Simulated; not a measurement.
# SnOYb3, LDA +U: a self-consistent calculation at fixed positions

Program: an electronic-structure code (development build), plane waves with its own PAW datasets. The cell is strained, with displaced atoms. It was generated, and needn't be a real material.

## Input

Lengths are in Å, energies in eV and positions fractional. Keys for the starting density, mixing and convergence are left out.

```yaml
crystal:
  lattice:
    - [4.922679, -0.025123, 0.020167]
    - [-0.025123, 4.935022, 0.029794]
    - [0.020167, 0.029794, 4.915449]
  atoms:
    - { symbol: Sn, position: [0.985655, 0.002438, 0.990758], spin: 0.0 }
    - { symbol: O, position: [0.508598, 0.478772, 0.500375], spin: 0.0 }
    - { symbol: Yb, position: [0.002368, 0.49159, 0.485642], spin: 1.0 }
    - { symbol: Yb, position: [0.505428, 0.99895, 0.506293], spin: 1.0 }
    - { symbol: Yb, position: [0.483899, 0.500927, 0.002321], spin: 1.0 }
kpoints:
  mp_grid: { grid: [4, 4, 4], shift: [0.0, 0.0, 0.0] }
magnetization:
  spin_polarized: true
scf:
  occupations: { method: tetrahedron }
hamiltonian:
  pseudopotentials: { kind: paw }
  xc: lda
  hubbard:
    projectors: all-electron-ortho-atomic
    sites: [{ species: Yb, l: f, u_eff: 5.44 }]
    double_counting: amf
basis:
  ecutwfc: 420
```

## Result

- Free energy: -47122.1462 eV per cell, -9424.4292 eV per atom (its zero depends on the PAW datasets)
- Valence electrons: 92
- k-points at the start of the run: 36
- Spin: collinear
- Total spin moment of the cell: about 0.1 μB

Electrons near each atom are the smooth valence density's integral over a sphere (radii in Å: Sn 1.40, O 0.95, Yb 1.40). The spheres may overlap, only waves up to 11 Å⁻¹ are summed, and the values aren't ionic charges. The spin moments are the program's own, from other spheres that don't overlap.

| Atom | Electrons | Spin moment, μB |
|---|---|---|
| Sn 1 | 12.28 | 0.00 |
| O 2 | 5.60 | 0.00 |
| Yb 3 | 22.10 | -0.02 |
| Yb 4 | 22.05 | 0.28 |
| Yb 5 | 22.09 | -0.02 |

Long-wave Fourier components of the smooth valence density, as its integral over the cell times exp(-iG·r), in electrons:

| h k l | d, Å | Re | Im |
|---|---|---|---|
| 0 1 0 | 4.935 | -14.4 | -1.72 |
| 1 0 0 | 4.922 | -14.3 | -0.36 |
| 0 0 1 | 4.915 | -14.3 | -0.66 |
| 0 1 1 | 3.504 | -3.93 | 4.55 |
| 1 -1 0 | 3.503 | -3.89 | 3.91 |
| 1 0 1 | 3.493 | -3.85 | -3.11 |
| 1 1 0 | 3.467 | -3.82 | 2.59 |
| 1 0 -1 | 3.464 | -3.60 | -0.05 |
| 0 1 -1 | 3.461 | -3.78 | -1.65 |
| 1 -1 -1 | 2.856 | 51.1 | 0.58 |
| 1 1 1 | 2.853 | 51.0 | 2.95 |
| 1 -1 1 | 2.849 | 51.1 | 2.65 |
| 1 1 -1 | 2.814 | 50.7 | 0.87 |
| 0 2 0 | 2.467 | 53.7 | 2.37 |

This state isn't known to be the ground state.
